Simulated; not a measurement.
# Na2As2Rh, a composed functional: a self-consistent calculation at fixed positions

Program: an electronic-structure code (development build), plane waves with its own PAW datasets. The cell is a known structure type with other elements put in, at an estimated volume. It was generated, and needn't be a real material.

## Input

Lengths are in Å, energies in eV and positions fractional. Keys for the starting density, mixing and convergence are left out.

```yaml
crystal:
  lattice:
    - [0.0, 3.621421, 0.0]
    - [3.621421, 0.0, 0.0]
    - [1.810711, 1.810711, -7.056095]
  atoms:
    - { symbol: Na, position: [0.325, 0.325, 0.35] }
    - { symbol: Na, position: [0.675, 0.675, 0.65] }
    - { symbol: As, position: [0.148, 0.148, 0.704] }
    - { symbol: As, position: [0.852, 0.852, 0.296] }
    - { symbol: Rh, position: [0.0, 0.0, 0.0] }
kpoints:
  mp_grid: { grid: [5, 5, 3], shift: [0.0, 0.0, 0.0] }
magnetization:
  spin_polarized: false
scf:
  occupations: { method: fermi_dirac, width: 0.0778 }
  lower_state_search: "off"
hamiltonian:
  pseudopotentials: { kind: paw }
  xc: { exchange: r2scan, correlation: pbe }
basis:
  ecutwfc: 500
```

## Result

- Free energy: -19116.0175 eV per cell, -3823.2035 eV per atom (its zero depends on the PAW datasets)
- Energy extrapolated to zero smearing: -19115.9833 eV per cell
- Valence electrons: 65
- k-points at the start of the run: 24
- Spin: not polarised

Electrons near each atom are the smooth valence density's integral over a sphere (radii in Å: Na 1.40, As 1.40, Rh 1.40). The spheres may overlap, only waves up to 11 Å⁻¹ are summed, and the values aren't ionic charges.

| Atom | Electrons |
|---|---|
| Na 1 | 8.74 |
| Na 2 | 8.74 |
| As 3 | 14.58 |
| As 4 | 14.58 |
| Rh 5 | 16.63 |

Long-wave Fourier components of the smooth valence density, as its integral over the cell times exp(-iG·r), in electrons:

| h k l | d, Å | Re | Im |
|---|---|---|---|
| 0 0 1 | 7.056 | -2.13 | 0.00 |
| 0 0 2 | 3.528 | -10.8 | 0.00 |
| 0 1 0 | 3.508 | 18.8 | 0.00 |
| 0 1 1 | 3.508 | 18.8 | 0.00 |
| 1 0 0 | 3.508 | 18.8 | 0.00 |
| 1 0 1 | 3.508 | 18.8 | 0.00 |
| 0 1 2 | 2.870 | 4.81 | 0.00 |
| 0 1 -1 | 2.870 | 4.81 | 0.00 |
| 1 0 2 | 2.870 | 4.81 | 0.00 |
| 1 0 -1 | 2.870 | 4.81 | 0.00 |
| 1 -1 0 | 2.561 | 39.6 | 0.00 |
| 1 1 1 | 2.561 | 39.6 | 0.00 |
| 1 1 0 | 2.407 | -3.37 | 0.00 |
| 1 1 2 | 2.407 | -3.37 | 0.00 |

This state isn't known to be the ground state.
